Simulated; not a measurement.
# Hg2Yb4S8, r2SCAN: a self-consistent calculation at fixed positions

Program: an electronic-structure code (development build), plane waves with its own PAW datasets. The cell is a known structure type with other elements put in, at an estimated volume. It was generated, and needn't be a real material.

## Input

Lengths are in Å, energies in eV and positions fractional. Keys for the starting density, mixing and convergence are left out.

```yaml
crystal:
  lattice:
    - [0.0, 5.551099, 5.551099]
    - [5.551099, 0.0, 5.551099]
    - [5.551099, 5.551099, 0.0]
  atoms:
    - { symbol: Hg, position: [0.0, 0.0, 0.0] }
    - { symbol: Hg, position: [0.25, 0.25, 0.25] }
    - { symbol: Yb, position: [0.625, 0.625, 0.625] }
    - { symbol: Yb, position: [0.125, 0.625, 0.625] }
    - { symbol: Yb, position: [0.625, 0.625, 0.125] }
    - { symbol: Yb, position: [0.625, 0.125, 0.625] }
    - { symbol: S, position: [0.378, 0.378, 0.378] }
    - { symbol: S, position: [0.384, 0.872, 0.872] }
    - { symbol: S, position: [0.378, 0.378, 0.866] }
    - { symbol: S, position: [0.872, 0.384, 0.872] }
    - { symbol: S, position: [0.866, 0.378, 0.378] }
    - { symbol: S, position: [0.872, 0.872, 0.872] }
    - { symbol: S, position: [0.378, 0.866, 0.378] }
    - { symbol: S, position: [0.872, 0.872, 0.384] }
kpoints:
  mp_grid: { grid: [3, 3, 3], shift: [0.0, 0.0, 0.0] }
magnetization:
  spin_polarized: false
scf:
  occupations: { method: fermi_dirac }
  lower_state_search: standard
hamiltonian:
  pseudopotentials: { kind: paw }
  xc: r2scan
basis:
  ecutwfc: 500
```

## Result

- Free energy: -90145.7604 eV per cell, -6438.9829 eV per atom (its zero depends on the PAW datasets)
- Energy extrapolated to zero smearing: -90145.4062 eV per cell
- Valence electrons: 184
- k-points at the start of the run: 4
- Spin: not polarised

Electrons near each atom are the smooth valence density's integral over a sphere (radii in Å: Hg 1.40, Yb 1.40, S 1.32). The spheres may overlap, only waves up to 11 Å⁻¹ are summed, and the values aren't ionic charges.

| Atom | Electrons |
|---|---|
| Hg 1 | 18.67 |
| Hg 2 | 18.67 |
| Yb 3 | 21.97 |
| Yb 4 | 21.97 |
| Yb 5 | 21.97 |
| Yb 6 | 21.97 |
| S 7 | 5.40 |
| S 8 | 5.40 |
| S 9 | 5.40 |
| S 10 | 5.40 |
| S 11 | 5.40 |
| S 12 | 5.40 |
| S 13 | 5.40 |
| S 14 | 5.40 |

Long-wave Fourier components of the smooth valence density, as its integral over the cell times exp(-iG·r), in electrons:

| h k l | d, Å | Re | Im |
|---|---|---|---|
| 0 0 1 | 6.410 | -13.5 | 13.5 |
| 0 1 0 | 6.410 | -13.5 | 13.5 |
| 1 0 0 | 6.410 | -13.5 | 13.5 |
| 1 1 1 | 6.410 | -13.5 | -13.5 |
| 0 1 -1 | 3.925 | 29.7 | 0.00 |
| 1 0 -1 | 3.925 | 29.7 | 0.00 |
| 1 1 2 | 3.925 | 29.7 | 0.00 |
| 1 2 1 | 3.925 | 29.7 | 0.00 |
| 1 -1 0 | 3.925 | 29.7 | 0.00 |
| 2 1 1 | 3.925 | 29.7 | 0.00 |
| 0 1 2 | 3.347 | 37.9 | 37.9 |
| 0 2 1 | 3.347 | 37.9 | 37.9 |
| 1 0 2 | 3.347 | 37.9 | 37.9 |
| 1 2 2 | 3.347 | 37.9 | -37.9 |

This state isn't known to be the ground state.
